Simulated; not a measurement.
# B4F2, PBE: a self-consistent calculation at fixed positions

Program: an electronic-structure code (development build), plane waves with its own PAW datasets. The cell is a known structure type with other elements put in, at an estimated volume. It was generated, and needn't be a real material.

## Input

Lengths are in Å, energies in eV and positions fractional. Keys for the starting density, mixing and convergence are left out.

```yaml
crystal:
  lattice:
    - [3.087244, 0.0, 0.0]
    - [-1.543622, 2.673635, 0.0]
    - [0.0, 0.0, 7.562087]
  atoms:
    - { symbol: B, position: [0.0, 0.0, 0.38] }
    - { symbol: B, position: [0.0, 0.0, 0.62] }
    - { symbol: B, position: [0.6667, 0.3333, 0.023] }
    - { symbol: B, position: [0.3333, 0.6667, 0.977] }
    - { symbol: F, position: [0.6667, 0.3333, 0.306] }
    - { symbol: F, position: [0.3333, 0.6667, 0.694] }
kpoints:
  mp_grid: { grid: [7, 7, 3], shift: [0.0, 0.0, 0.5] }
magnetization:
  spin_polarized: false
scf:
  occupations: { method: methfessel_paxton, width: 0.2937 }
  lower_state_search: "off"
hamiltonian:
  pseudopotentials: { kind: paw }
  xc: pbe
basis:
  ecutwfc: 420
```

## Result

- Free energy: -2230.0966 eV per cell, -371.6828 eV per atom (its zero depends on the PAW datasets)
- Energy extrapolated to zero smearing: -2230.0963 eV per cell
- Valence electrons: 26
- k-points at the start of the run: 44
- Spin: not polarised

Electrons near each atom are the smooth valence density's integral over a sphere (radii in Å: B 1.15, F 0.96). The spheres may overlap, only waves up to 11 Å⁻¹ are summed, and the values aren't ionic charges.

| Atom | Electrons |
|---|---|
| B 1 | 2.46 |
| B 2 | 2.46 |
| B 3 | 2.77 |
| B 4 | 2.77 |
| F 5 | 6.63 |
| F 6 | 6.63 |

Long-wave Fourier components of the smooth valence density, as its integral over the cell times exp(-iG·r), in electrons:

| h k l | d, Å | Re | Im |
|---|---|---|---|
| 0 0 1 | 7.562 | -3.05 | 0.00 |
| 0 0 2 | 3.781 | -4.91 | 0.00 |
| 1 0 0 | 2.674 | -3.97 | 0.00 |
| 0 1 0 | 2.674 | -3.97 | 0.00 |
| 1 -1 0 | 2.674 | -3.97 | 0.00 |
| 0 1 1 | 2.521 | -8.50 | 0.00 |
| 0 1 -1 | 2.521 | 7.40 | 0.00 |
| 1 0 1 | 2.521 | 7.40 | 0.00 |
| 1 0 -1 | 2.521 | -8.50 | 0.00 |
| 1 -1 1 | 2.521 | -8.50 | 0.00 |
| 1 -1 -1 | 2.521 | 7.40 | 0.00 |
| 0 0 3 | 2.521 | 11.1 | 0.00 |
| 0 1 2 | 2.183 | 7.52 | 0.00 |
| 0 1 -2 | 2.183 | -1.73 | 0.00 |

This state isn't known to be the ground state.
